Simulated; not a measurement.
# In2Co3S2, r2SCAN: a self-consistent calculation at fixed positions

Program: an electronic-structure code (development build), plane waves with its own PAW datasets. The cell is strained, with displaced atoms. It was generated, and needn't be a real material.

## Input

Lengths are in Å, energies in eV and positions fractional. Keys for the starting density, mixing and convergence are left out.

```yaml
crystal:
  lattice:
    - [2.608229, -1.682893, -4.28735]
    - [0.070471, 2.903935, -4.148796]
    - [2.962404, 1.767687, 4.257671]
  atoms:
    - { symbol: In, position: [0.959235, 0.038397, 0.034069] }
    - { symbol: Co, position: [0.547157, 0.986775, 0.535814], spin: 3.0 }
    - { symbol: Co, position: [0.000255, 0.485485, 0.517731], spin: 3.0 }
    - { symbol: Co, position: [0.008836, 0.001683, 0.481913], spin: 3.0 }
    - { symbol: S, position: [0.307172, 0.23797, 0.828416] }
    - { symbol: S, position: [0.751916, 0.73319, 0.144795] }
    - { symbol: In, position: [0.539693, 0.473149, 0.499156] }
kpoints:
  mp_grid: { grid: [4, 4, 4], shift: [0.0, 0.0, 0.5] }
magnetization:
  spin_polarized: true
scf:
  occupations: { method: methfessel_paxton, width: 0.1742 }
hamiltonian:
  pseudopotentials: { kind: paw }
  xc: r2scan
basis:
  ecutwfc: 500
```

## Result

- Free energy: -28430.8324 eV per cell, -4061.5475 eV per atom (its zero depends on the PAW datasets)
- Energy extrapolated to zero smearing: -28430.8332 eV per cell
- Valence electrons: 89
- k-points at the start of the run: 32
- Spin: collinear
- Total spin moment of the cell: about 2.8 μB

Electrons near each atom are the smooth valence density's integral over a sphere (radii in Å: In 1.40, Co 1.39, S 1.32). The spheres may overlap, only waves up to 11 Å⁻¹ are summed, and the values aren't ionic charges. The spin moments are the program's own, from other spheres that don't overlap.

| Atom | Electrons | Spin moment, μB |
|---|---|---|
| In 1 | 11.55 | -0.02 |
| Co 2 | 17.16 | 1.01 |
| Co 3 | 17.14 | 1.20 |
| Co 4 | 17.45 | 0.86 |
| S 5 | 5.80 | -0.03 |
| S 6 | 5.57 | -0.01 |
| In 7 | 11.68 | -0.03 |

Long-wave Fourier components of the smooth valence density, as its integral over the cell times exp(-iG·r), in electrons:

| h k l | d, Å | Re | Im |
|---|---|---|---|
| 0 0 1 | 4.655 | -39.7 | 1.50 |
| 1 0 0 | 4.380 | 13.8 | 8.60 |
| 0 1 0 | 4.243 | 14.3 | -4.18 |
| 1 1 -1 | 4.225 | 11.2 | 9.20 |
| 1 0 -1 | 3.861 | -3.33 | 3.41 |
| 1 1 0 | 3.793 | -2.63 | 0.82 |
| 0 1 -1 | 3.694 | -1.68 | 1.51 |
| 1 0 1 | 2.779 | 3.48 | -7.22 |
| 0 1 1 | 2.772 | 4.91 | -0.89 |
| 1 1 -2 | 2.723 | 3.90 | -8.43 |
| 2 1 -1 | 2.644 | 4.65 | 7.97 |
| 1 -1 0 | 2.618 | 4.80 | 4.39 |
| 1 2 -1 | 2.531 | 5.31 | 0.08 |
| 1 0 -2 | 2.395 | 6.65 | 3.86 |

This state isn't known to be the ground state.
